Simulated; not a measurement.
# Tl4O6C2, r2SCAN with spin-orbit coupling: a self-consistent calculation at fixed positions

Program: an electronic-structure code (development build), plane waves with its own PAW datasets. The cell is strained, with displaced atoms. It was generated, and needn't be a real material.

## Input

Lengths are in Å, energies in eV and positions fractional. Keys for the starting density, mixing and convergence are left out.

```yaml
crystal:
  lattice:
    - [-0.038766, 4.922215, 0.005111]
    - [6.045996, -2.506347, 0.158523]
    - [-2.376011, 2.471518, -6.23078]
  atoms:
    - { symbol: Tl, position: [0.052612, 0.822707, 0.687735] }
    - { symbol: Tl, position: [0.951056, 0.174487, 0.305634] }
    - { symbol: Tl, position: [0.376594, 0.493502, 0.74749] }
    - { symbol: Tl, position: [0.645512, 0.541286, 0.271252] }
    - { symbol: O, position: [0.352466, 0.183234, 0.000297] }
    - { symbol: O, position: [0.178385, 0.798911, 0.010901] }
    - { symbol: O, position: [0.621225, 0.806282, 0.013322] }
    - { symbol: O, position: [0.836936, 0.197653, 0.983047] }
    - { symbol: O, position: [0.680587, 0.016948, 0.677522] }
    - { symbol: O, position: [0.34401, 0.004945, 0.339883] }
    - { symbol: C, position: [0.626999, 0.131449, 0.886204] }
    - { symbol: C, position: [0.385621, 0.857082, 0.111136] }
kpoints:
  mp_grid: { grid: [4, 3, 3], shift: [0.5, 0.5, 0.0] }
magnetization:
  noncollinear: true
  spin_orbit: true
scf:
  occupations: { method: fermi_dirac }
hamiltonian:
  pseudopotentials: { kind: paw_fr }
  xc: r2scan
basis:
  ecutwfc: 500
```

## Result

- Free energy: -49612.3695 eV per cell, -4134.3641 eV per atom (its zero depends on the PAW datasets)
- Energy extrapolated to zero smearing: -49612.3695 eV per cell
- Valence electrons: 96
- k-points at the start of the run: 18
- Spin: spinor wavefunctions, with every site's spin moment under 0.01 μB

Electrons near each atom are the smooth valence density's integral over a sphere (radii in Å: Tl 1.40, O 0.95, C 1.06). The spheres may overlap, only waves up to 11 Å⁻¹ are summed, and the values aren't ionic charges.

| Atom | Electrons |
|---|---|
| Tl 1 | 11.19 |
| Tl 2 | 11.21 |
| Tl 3 | 11.30 |
| Tl 4 | 11.20 |
| O 5 | 5.84 |
| O 6 | 6.00 |
| O 7 | 6.12 |
| O 8 | 6.00 |
| O 9 | 5.91 |
| O 10 | 5.72 |
| C 11 | 5.68 |
| C 12 | 5.86 |

Long-wave Fourier components of the smooth valence density, as the integral over the cell of the density times exp(-iG·r), in electrons:

| h k l | d, Å | Re | Im |
|---|---|---|---|
| 0 0 1 | 6.168 | 12.3 | -0.01 |
| 0 1 0 | 5.580 | 11.8 | 1.79 |
| 0 1 -1 | 5.241 | 12.7 | 0.28 |
| 1 -1 1 | 4.476 | -8.56 | 1.20 |
| 1 0 0 | 4.435 | -5.79 | 0.36 |
| 1 -1 0 | 4.058 | 3.13 | 1.53 |
| 1 0 1 | 4.015 | 0.17 | -1.35 |
| 0 1 1 | 3.527 | -4.30 | -0.29 |
| 1 -1 2 | 3.303 | -15.4 | -0.60 |
| 1 0 -1 | 3.292 | -12.5 | -0.96 |
| 0 1 -2 | 3.275 | -2.41 | 0.57 |
| 1 -2 1 | 3.130 | 17.7 | 0.74 |
| 0 0 2 | 3.084 | -10.3 | 1.29 |
| 1 1 0 | 3.083 | 14.1 | -2.09 |

This state isn't known to be the ground state.
